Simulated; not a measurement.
# CuSmS2, r2SCAN: a self-consistent calculation at fixed positions

Program: an electronic-structure code (development build), plane waves with its own PAW datasets. The cell is a known structure type with other elements put in, at an estimated volume. It was generated, and needn't be a real material.

## Input

Lengths are in Å, energies in eV and positions fractional. Keys for the starting density, mixing and convergence are left out.

```yaml
crystal:
  lattice:
    - [2.04436132, 3.5409334, 0.0]
    - [-2.04436132, 3.5409334, 0.0]
    - [0.0, -2.36062259, 6.36023082]
  atoms:
    - { symbol: Cu, position: [0.0, 0.0, 0.0] }
    - { symbol: Sm, position: [0.5, 0.5, 0.5] }
    - { symbol: S, position: [0.108, 0.108, 0.324] }
    - { symbol: S, position: [0.892, 0.892, 0.676] }
kpoints:
  mp_grid: { grid: [5, 5, 3], shift: [0.5, 0.5, 0.5] }
magnetization:
  spin_polarized: true
scf:
  occupations: { method: cold, width: 0.2177 }
hamiltonian:
  pseudopotentials: { kind: paw }
  xc: r2scan
basis:
  ecutwfc: 500
```

## Result

- Free energy: -16705.6255 eV per cell, -4176.4064 eV per atom (its zero depends on the PAW datasets)
- Energy extrapolated to zero smearing: -16705.6251 eV per cell
- Valence electrons: 47
- k-points at the start of the run: 24
- Spin: collinear
- Total spin moment of the cell: about 5.0 μB

Electrons near each atom are the smooth valence density's integral over a sphere (radii in Å: Cu 1.40, Sm 1.40, S 1.32). The spheres may overlap, only waves up to 11 Å⁻¹ are summed, and the values aren't ionic charges. The spin moments are the program's own, from other spheres that don't overlap.

| Atom | Electrons | Spin moment, μB |
|---|---|---|
| Cu 1 | 18.84 | -0.05 |
| Sm 2 | 13.87 | 5.10 |
| S 3 | 5.72 | -0.06 |
| S 4 | 5.72 | -0.06 |

Long-wave Fourier components of the smooth valence density, as the integral over the cell of the density times exp(-iG·r), in electrons:

| h k l | d, Å | Re | Im |
|---|---|---|---|
| 0 0 1 | 6.360 | -0.32 | 0.00 |
| 1 1 -1 | 3.482 | 10.8 | 0.00 |
| 0 1 0 | 3.482 | 10.8 | 0.00 |
| 1 0 0 | 3.482 | 10.8 | 0.00 |
| 0 1 -1 | 3.320 | 26.0 | 0.00 |
| 1 0 -1 | 3.320 | 26.0 | 0.00 |
| 1 1 0 | 3.320 | 26.0 | 0.00 |
| 0 0 2 | 3.180 | 20.6 | 0.00 |
| 0 1 1 | 2.843 | 18.0 | 0.00 |
| 1 0 1 | 2.843 | 18.0 | 0.00 |
| 1 1 -2 | 2.843 | 18.0 | 0.00 |
| 0 1 -2 | 2.596 | 2.15 | 0.00 |
| 1 0 -2 | 2.596 | 2.15 | 0.00 |
| 1 1 1 | 2.596 | 2.16 | 0.00 |

This state isn't known to be the ground state. An open f shell has many self-consistent states, and a run often ends in a higher one.
